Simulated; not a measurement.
# Nb4Ir4Ge4, r2SCAN: a self-consistent calculation at fixed positions

Program: an electronic-structure code (development build), plane waves with its own PAW datasets. The cell is strained, with displaced atoms. It was generated, and needn't be a real material.

## Input

Lengths are in Å, energies in eV and positions fractional. Keys for the starting density, mixing and convergence are left out.

```yaml
crystal:
  lattice:
    - [6.198049, 0.170425, -0.034652]
    - [0.102762, 3.892376, 0.111973]
    - [-0.039786, 0.213213, 7.695258]
  atoms:
    - { symbol: Nb, position: [0.971384, 0.248261, 0.679529] }
    - { symbol: Nb, position: [0.515731, 0.744819, 0.180591] }
    - { symbol: Nb, position: [0.46645, 0.267555, 0.82537] }
    - { symbol: Nb, position: [0.023754, 0.755911, 0.318926] }
    - { symbol: Ir, position: [0.352616, 0.245879, 0.435898] }
    - { symbol: Ir, position: [0.152729, 0.735194, 0.940923] }
    - { symbol: Ir, position: [0.849356, 0.246408, 0.066166] }
    - { symbol: Ir, position: [0.643985, 0.744173, 0.565066] }
    - { symbol: Ge, position: [0.742445, 0.267414, 0.374226] }
    - { symbol: Ge, position: [0.75032, 0.746266, 0.870881] }
    - { symbol: Ge, position: [0.251905, 0.241022, 0.125367] }
    - { symbol: Ge, position: [0.264359, 0.746552, 0.625957] }
kpoints:
  mp_grid: { grid: [3, 5, 3], shift: [0.0, 0.5, 0.0] }
magnetization:
  spin_polarized: false
scf:
  occupations: { method: fermi_dirac, width: 0.0198 }
  lower_state_search: "off"
hamiltonian:
  pseudopotentials: { kind: paw }
  xc: r2scan
basis:
  ecutwfc: 500
```

## Result

- Free energy: -83266.7354 eV per cell, -6938.8946 eV per atom (its zero depends on the PAW datasets)
- Energy extrapolated to zero smearing: -83266.7320 eV per cell
- Valence electrons: 176
- k-points at the start of the run: 23
- Spin: not polarised

Electrons near each atom are the smooth valence density's integral over a sphere (radii in Å: Nb 1.40, Ir 1.40, Ge 1.40). The spheres may overlap, only waves up to 11 Å⁻¹ are summed, and the values aren't ionic charges.

| Atom | Electrons |
|---|---|
| Nb 1 | 11.25 |
| Nb 2 | 11.37 |
| Nb 3 | 11.37 |
| Nb 4 | 11.26 |
| Ir 5 | 16.33 |
| Ir 6 | 16.30 |
| Ir 7 | 16.26 |
| Ir 8 | 16.34 |
| Ge 9 | 13.72 |
| Ge 10 | 13.67 |
| Ge 11 | 13.82 |
| Ge 12 | 13.74 |

Long-wave Fourier components of the smooth valence density, as the integral over the cell of the density times exp(-iG·r), in electrons:

| h k l | d, Å | Re | Im |
|---|---|---|---|
| 0 0 1 | 7.686 | 0.34 | -0.57 |
| 1 0 0 | 6.191 | -2.78 | -1.15 |
| 1 0 -1 | 4.852 | 14.7 | -0.47 |
| 1 0 1 | 4.791 | 13.8 | -1.54 |
| 0 1 0 | 3.883 | -2.88 | 0.06 |
| 0 0 2 | 3.843 | 11.8 | -0.62 |
| 0 1 1 | 3.548 | -19.4 | -1.69 |
| 0 1 -1 | 3.389 | 19.2 | 1.25 |
| 1 1 0 | 3.373 | 1.67 | -1.88 |
| 1 0 -2 | 3.284 | 11.3 | -0.92 |
| 1 0 2 | 3.246 | -12.5 | -0.94 |
| 1 -1 0 | 3.212 | 0.57 | -0.35 |
| 1 1 1 | 3.138 | 0.96 | 1.49 |
| 2 0 0 | 3.095 | -25.0 | 3.01 |

This state isn't known to be the ground state.
